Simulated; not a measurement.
# Co4Sc2Sn2, PBE: a self-consistent calculation at fixed positions

Program: an electronic-structure code (development build), plane waves with its own PAW datasets. The cell is strained, with displaced atoms. It was generated, and needn't be a real material.

## Input

Lengths are in Å, energies in eV and positions fractional. Keys for the starting density, mixing and convergence are left out.

```yaml
crystal:
  lattice:
    - [-3.064343, -0.026764, 2.949139]
    - [3.055366, 0.031966, 2.940161]
    - [0.05873, 6.130382, 0.005201]
  atoms:
    - { symbol: Co, position: [0.011583, 0.499194, 0.255664] }
    - { symbol: Co, position: [0.456631, 0.022225, 0.738738] }
    - { symbol: Co, position: [0.972771, 0.501006, 0.763485] }
    - { symbol: Co, position: [0.540164, 0.965912, 0.23052] }
    - { symbol: Sc, position: [0.996296, 0.960107, 0.509247] }
    - { symbol: Sc, position: [0.483211, 0.489734, 0.021162] }
    - { symbol: Sn, position: [0.034355, 0.994135, 0.003709] }
    - { symbol: Sn, position: [0.469152, 0.48862, 0.501642] }
kpoints:
  mp_grid: { grid: [4, 4, 3], shift: [0.0, 0.0, 0.0] }
magnetization:
  spin_polarized: false
scf:
  occupations: { method: fermi_dirac }
  lower_state_search: "off"
hamiltonian:
  pseudopotentials: { kind: paw }
  xc: pbe
basis:
  ecutwfc: 420
```

## Result

- Free energy: -36826.2728 eV per cell, -4603.2841 eV per atom (its zero depends on the PAW datasets)
- Energy extrapolated to zero smearing: -36826.1762 eV per cell
- Valence electrons: 118
- k-points at the start of the run: 26
- Spin: not polarised

Electrons near each atom are the smooth valence density's integral over a sphere (radii in Å: Co 1.39, Sc 1.40, Sn 1.40). The spheres may overlap, only waves up to 11 Å⁻¹ are summed, and the values aren't ionic charges.

| Atom | Electrons |
|---|---|
| Co 1 | 17.00 |
| Co 2 | 17.00 |
| Co 3 | 16.90 |
| Co 4 | 17.01 |
| Sc 5 | 10.08 |
| Sc 6 | 10.14 |
| Sn 7 | 12.79 |
| Sn 8 | 12.73 |

Long-wave Fourier components of the smooth valence density, as the integral over the cell of the density times exp(-iG·r), in electrons:

| h k l | d, Å | Re | Im |
|---|---|---|---|
| 0 0 1 | 6.130 | 1.52 | -0.83 |
| 1 0 0 | 4.250 | 0.74 | -3.79 |
| 0 1 0 | 4.237 | -0.70 | 2.23 |
| 1 0 -1 | 3.512 | 0.10 | -1.09 |
| 0 1 1 | 3.509 | 8.81 | 0.60 |
| 1 0 1 | 3.473 | 7.29 | 0.67 |
| 0 1 -1 | 3.462 | -0.19 | -2.09 |
| 0 0 2 | 3.065 | -21.1 | -4.91 |
| 1 -1 0 | 3.059 | -19.3 | -2.92 |
| 1 1 0 | 2.945 | -22.0 | 1.08 |
| 1 -1 -1 | 2.759 | -14.6 | 0.25 |
| 1 -1 1 | 2.717 | 12.2 | -1.08 |
| 1 1 1 | 2.656 | 3.81 | -4.14 |
| 1 1 -1 | 2.652 | -5.71 | -3.51 |

This state isn't known to be the ground state. Spin polarisation was switched off, and a magnetic state may lie much lower.
